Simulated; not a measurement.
# DyBr6LiRb2, PBE: a self-consistent calculation at fixed positions

Program: an electronic-structure code (development build), plane waves with its own PAW datasets. The cell is strained, with displaced atoms. It was generated, and needn't be a real material.

## Input

Lengths are in Å, energies in eV and positions fractional. Keys for the starting density, mixing and convergence are left out.

```yaml
crystal:
  lattice:
    - [0.031374, 7.677413, -0.012244]
    - [7.662575, 0.031374, -0.010424]
    - [3.854443, 3.863165, -5.538533]
  atoms:
    - { symbol: Dy, position: [0.996185, 0.994789, 0.017138] }
    - { symbol: Br, position: [0.246457, 0.259524, 0.500875] }
    - { symbol: Br, position: [0.748498, 0.75976, 0.501599] }
    - { symbol: Li, position: [0.495944, 0.507702, 0.993151] }
    - { symbol: Br, position: [0.253525, 0.254087, 0.003155] }
    - { symbol: Br, position: [0.255753, 0.744761, 0.995937] }
    - { symbol: Br, position: [0.752378, 0.740171, 0.998661] }
    - { symbol: Br, position: [0.751685, 0.251189, 0.007256] }
    - { symbol: Rb, position: [0.752562, 0.242207, 0.497532] }
    - { symbol: Rb, position: [0.255929, 0.748065, 0.500667] }
kpoints:
  mp_grid: { grid: [3, 3, 3], shift: [0.0, 0.0, 0.5] }
magnetization:
  spin_polarized: false
scf:
  occupations: { method: fermi_dirac }
  lower_state_search: "off"
hamiltonian:
  pseudopotentials: { kind: paw }
  xc: pbe
basis:
  ecutwfc: 420
```

## Result

- Free energy: -34057.3352 eV per cell, -3405.7335 eV per atom (its zero depends on the PAW datasets)
- Energy extrapolated to zero smearing: -34056.9004 eV per cell
- Valence electrons: 83
- k-points at the start of the run: 14
- Spin: not polarised

Electrons near each atom are the smooth valence density's integral over a sphere (radii in Å: Dy 1.40, Br 1.40, Li 1.40, Rb 1.40). The spheres may overlap, only waves up to 11 Å⁻¹ are summed, and the values aren't ionic charges.

| Atom | Electrons |
|---|---|
| Dy 1 | 17.88 |
| Br 2 | 6.10 |
| Br 3 | 6.14 |
| Li 4 | 2.59 |
| Br 5 | 6.13 |
| Br 6 | 6.13 |
| Br 7 | 6.11 |
| Br 8 | 6.12 |
| Rb 9 | 7.43 |
| Rb 10 | 7.42 |

Long-wave Fourier components of the smooth valence density, as its integral over the cell times exp(-iG·r), in electrons:

| h k l | d, Å | Re | Im |
|---|---|---|---|
| 1 0 1 | 6.315 | 15.2 | -1.59 |
| 0 1 1 | 6.305 | 13.2 | -1.27 |
| 1 0 0 | 6.296 | 14.7 | 0.34 |
| 0 1 0 | 6.290 | 14.5 | 0.66 |
| 0 0 1 | 5.527 | 16.5 | -1.88 |
| 1 1 1 | 5.446 | 16.5 | -1.67 |
| 1 -1 0 | 5.401 | 16.4 | 1.64 |
| 1 1 2 | 3.887 | 18.9 | -1.68 |
| 1 1 0 | 3.871 | 19.1 | 1.13 |
| 1 -1 1 | 3.864 | 19.0 | -2.56 |
| 1 -1 -1 | 3.862 | 19.0 | 0.11 |
| 2 0 1 | 3.839 | 19.0 | -0.16 |
| 0 2 1 | 3.831 | 18.9 | -1.46 |
| 1 0 2 | 3.326 | 11.3 | -2.81 |

This state isn't known to be the ground state.
